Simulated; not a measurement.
# Te2SbMg, a composed functional: a self-consistent calculation at fixed positions

Program: an electronic-structure code (development build), plane waves with its own PAW datasets. The cell is a known structure type with other elements put in, then strained and with its atoms displaced. It was generated, and needn't be a real material.

## Input

Lengths are in Å, energies in eV and positions fractional. Keys for the starting density, mixing and convergence are left out.

```yaml
crystal:
  lattice:
    - [2.015601, 3.557815, 0.003596]
    - [-2.01312, 3.556383, 0.00987]
    - [-0.01184, -2.357749, 7.220088]
  atoms:
    - { symbol: Te, position: [0.217104, 0.251558, 0.719581] }
    - { symbol: Te, position: [0.805966, 0.728239, 0.266246] }
    - { symbol: Sb, position: [0.538501, 0.454277, 0.508523] }
    - { symbol: Mg, position: [0.050951, 0.971241, 0.011517] }
kpoints:
  mp_grid: { grid: [5, 5, 3], shift: [0.5, 0.0, 0.0] }
magnetization:
  spin_polarized: false
scf:
  occupations: { method: fermi_dirac }
  lower_state_search: "off"
hamiltonian:
  pseudopotentials: { kind: paw }
  xc: { exchange: { rpw86: 0.22, pbe: 0.78 }, correlation: vwn5 }
basis:
  ecutwfc: 420
```

## Result

- Free energy: -22594.0050 eV per cell, -5648.5013 eV per atom (its zero depends on the PAW datasets)
- Energy extrapolated to zero smearing: -22593.9659 eV per cell
- Valence electrons: 57
- k-points at the start of the run: 38
- Spin: not polarised

Electrons near each atom are the smooth valence density's integral over a sphere (radii in Å: Te 1.40, Sb 1.40, Mg 1.40). The spheres may overlap, only waves up to 11 Å⁻¹ are summed, and the values aren't ionic charges.

| Atom | Electrons |
|---|---|
| Te 1 | 14.35 |
| Te 2 | 14.30 |
| Sb 3 | 13.28 |
| Mg 4 | 8.84 |

Long-wave Fourier components of the smooth valence density, as its integral over the cell times exp(-iG·r), in electrons:

| h k l | d, Å | Re | Im |
|---|---|---|---|
| 0 0 1 | 7.224 | -8.41 | -0.17 |
| 0 0 2 | 3.612 | -3.21 | -4.05 |
| 1 1 -1 | 3.508 | -3.67 | -1.41 |
| 0 1 0 | 3.462 | -3.65 | -1.50 |
| 1 0 0 | 3.461 | 3.35 | -0.43 |
| 1 1 0 | 3.384 | -3.28 | -0.42 |
| 1 0 -1 | 3.337 | -3.64 | -1.24 |
| 0 1 -1 | 3.330 | -3.82 | 4.68 |
| 1 1 -2 | 2.968 | 34.3 | -0.47 |
| 0 1 1 | 2.949 | 34.0 | 4.78 |
| 1 0 1 | 2.943 | 31.9 | -5.68 |
| 1 1 1 | 2.755 | 4.37 | -1.16 |
| 1 0 -2 | 2.727 | -1.23 | -0.12 |
| 0 1 -2 | 2.719 | 5.00 | -1.12 |

This state isn't known to be the ground state.
